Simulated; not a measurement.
# Ni2PdGaBaAlGeH, a composed functional: a self-consistent calculation at fixed positions

Program: an electronic-structure code (development build), plane waves with its own PAW datasets. The cell is a stack of two films. It was generated, and needn't be a real material.

## Input

Lengths are in Å, energies in eV and positions fractional. Keys for the starting density, mixing and convergence are left out.

```yaml
crystal:
  lattice:
    - [4.263867, 0.003213, -0.014261]
    - [0.004192, 5.562855, -0.002317]
    - [-0.020561, -0.00256, 6.200419]
  atoms:
    - { symbol: Ni, position: [0.872569, 0.162063, 0.181694] }
    - { symbol: Ni, position: [0.922128, 0.687652, 0.168153] }
    - { symbol: Pd, position: [0.385555, 0.44217, 0.155564] }
    - { symbol: Ga, position: [0.412388, 0.967706, 0.206016] }
    - { symbol: Ba, position: [0.092302, 0.56043, 0.662768] }
    - { symbol: Al, position: [0.624337, 0.103603, 0.4883] }
    - { symbol: Ge, position: [0.592204, 0.018107, 0.842978] }
    - { symbol: H, position: [0.570008, 0.398529, 0.443633] }
kpoints:
  mp_grid: { grid: [4, 3, 3], shift: [0.0, 0.0, 0.0] }
magnetization:
  spin_polarized: false
scf:
  occupations: { method: fermi_dirac }
  lower_state_search: "off"
hamiltonian:
  pseudopotentials: { kind: paw }
  xc:
    exchange: { pbe: { weight: 1.0, kappa: 0.475, mu: 0.1085 } }
    correlation: lda
basis:
  ecutwfc: 420
```

## Result

- Free energy: -33058.4955 eV per cell, -4132.3119 eV per atom (its zero depends on the PAW datasets)
- Energy extrapolated to zero smearing: -33058.4039 eV per cell
- Valence electrons: 95
- k-points at the start of the run: 19
- Spin: not polarised

Electrons near each atom are the smooth valence density's integral over a sphere (radii in Å: Ni 1.38, Pd 1.40, Ga 1.40, Ba 1.40, Al 1.40, Ge 1.40, H 0.66). The spheres may overlap, only waves up to 11 Å⁻¹ are summed, and the values aren't ionic charges.

| Atom | Electrons |
|---|---|
| Ni 1 | 17.86 |
| Ni 2 | 17.49 |
| Pd 3 | 17.36 |
| Ga 4 | 12.56 |
| Ba 5 | 7.39 |
| Al 6 | 2.79 |
| Ge 7 | 13.06 |
| H 8 | 0.68 |

Long-wave Fourier components of the smooth valence density, as its integral over the cell times exp(-iG·r), in electrons:

| h k l | d, Å | Re | Im |
|---|---|---|---|
| 0 0 1 | 6.200 | 27.6 | -38.1 |
| 0 1 0 | 5.563 | 5.48 | -2.59 |
| 1 0 0 | 4.264 | -1.92 | 7.87 |
| 0 1 -1 | 4.142 | 6.74 | -5.29 |
| 0 1 1 | 4.139 | 1.72 | 2.93 |
| 1 0 -1 | 3.524 | -3.53 | 13.2 |
| 1 0 1 | 3.502 | -1.81 | -3.20 |
| 1 1 0 | 3.386 | -7.82 | 21.7 |
| 1 -1 0 | 3.382 | -13.2 | 5.70 |
| 0 0 2 | 3.100 | -33.0 | -31.7 |
| 1 1 -1 | 2.979 | -2.11 | 17.6 |
| 1 -1 -1 | 2.975 | 3.96 | 11.8 |
| 1 1 1 | 2.965 | -1.97 | -0.74 |
| 1 -1 1 | 2.963 | -3.56 | -6.14 |

This state isn't known to be the ground state.
